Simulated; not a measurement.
# Zr3GeO7, r2SCAN: a self-consistent calculation at fixed positions

Program: an electronic-structure code (development build), plane waves with its own PAW datasets. The cell is a crystal's, with a point defect. It was generated, and needn't be a real material.

## Input

Lengths are in Å, energies in eV and positions fractional. Keys for the starting density, mixing and convergence are left out.

```yaml
crystal:
  lattice:
    - [-0.002916, 4.895714, -0.027707]
    - [4.959645, -0.002916, 0.015625]
    - [2.46205, 2.47533, -5.141401]
  atoms:
    - { symbol: Zr, position: [0.504539, 0.53156, 0.000211] }
    - { symbol: Zr, position: [0.751057, 0.256092, 0.504882] }
    - { symbol: Zr, position: [0.236961, 0.761258, 0.525224] }
    - { symbol: Ge, position: [0.020444, 0.007426, 0.969281] }
    - { symbol: O, position: [0.466621, 0.870282, 0.693353] }
    - { symbol: O, position: [0.139437, 0.195011, 0.2945] }
    - { symbol: O, position: [0.870203, 0.507064, 0.668399] }
    - { symbol: O, position: [0.266802, 0.313585, 0.816731] }
    - { symbol: O, position: [0.700696, 0.110657, 0.180863] }
    - { symbol: O, position: [0.878142, 0.881541, 0.820584] }
    - { symbol: O, position: [0.143395, 0.699733, 0.168685] }
kpoints:
  mp_grid: { grid: [4, 4, 4], shift: [0.5, 0.0, 0.0] }
magnetization:
  spin_polarized: false
scf:
  occupations: { method: fermi_dirac, width: 0.1075 }
  lower_state_search: "off"
hamiltonian:
  pseudopotentials: { kind: paw }
  xc: r2scan
total_charge: -1
basis:
  ecutwfc: 500
```

## Result

- Free energy: -20865.1360 eV per cell, -1896.8305 eV per atom (its zero depends on the PAW datasets)
- Energy extrapolated to zero smearing: -20865.0556 eV per cell
- Valence electrons: 93
- k-points at the start of the run: 32
- Spin: not polarised

Electrons near each atom are the smooth valence density's integral over a sphere (radii in Å: Zr 1.40, Ge 1.40, O 0.95). The spheres may overlap, only waves up to 11 Å⁻¹ are summed, and the values aren't ionic charges.

| Atom | Electrons |
|---|---|
| Zr 1 | 10.50 |
| Zr 2 | 10.55 |
| Zr 3 | 10.63 |
| Ge 4 | 15.68 |
| O 5 | 5.97 |
| O 6 | 5.91 |
| O 7 | 5.97 |
| O 8 | 5.98 |
| O 9 | 5.80 |
| O 10 | 6.02 |
| O 11 | 5.86 |

Long-wave Fourier components of the smooth valence density, as its integral over the cell times exp(-iG·r), in electrons:

| h k l | d, Å | Re | Im |
|---|---|---|---|
| 0 0 1 | 5.135 | 6.05 | 8.58 |
| 0 1 0 | 4.477 | 7.68 | 0.53 |
| 0 1 1 | 4.455 | -1.69 | 0.46 |
| 1 0 1 | 4.439 | 1.09 | -3.27 |
| 1 0 0 | 4.400 | 10.3 | -3.13 |
| 1 -1 0 | 3.486 | 1.78 | 2.31 |
| 1 1 1 | 3.482 | 10.9 | 0.57 |
| 1 -1 1 | 2.901 | 29.3 | 7.86 |
| 1 1 2 | 2.887 | 29.2 | -5.53 |
| 1 1 0 | 2.877 | 18.8 | 0.41 |
| 1 -1 -1 | 2.868 | 25.2 | -3.03 |
| 0 1 -1 | 2.826 | 11.3 | 2.09 |
| 1 0 2 | 2.821 | 4.75 | 7.01 |
| 0 1 2 | 2.809 | 7.85 | 7.46 |

This state isn't known to be the ground state.
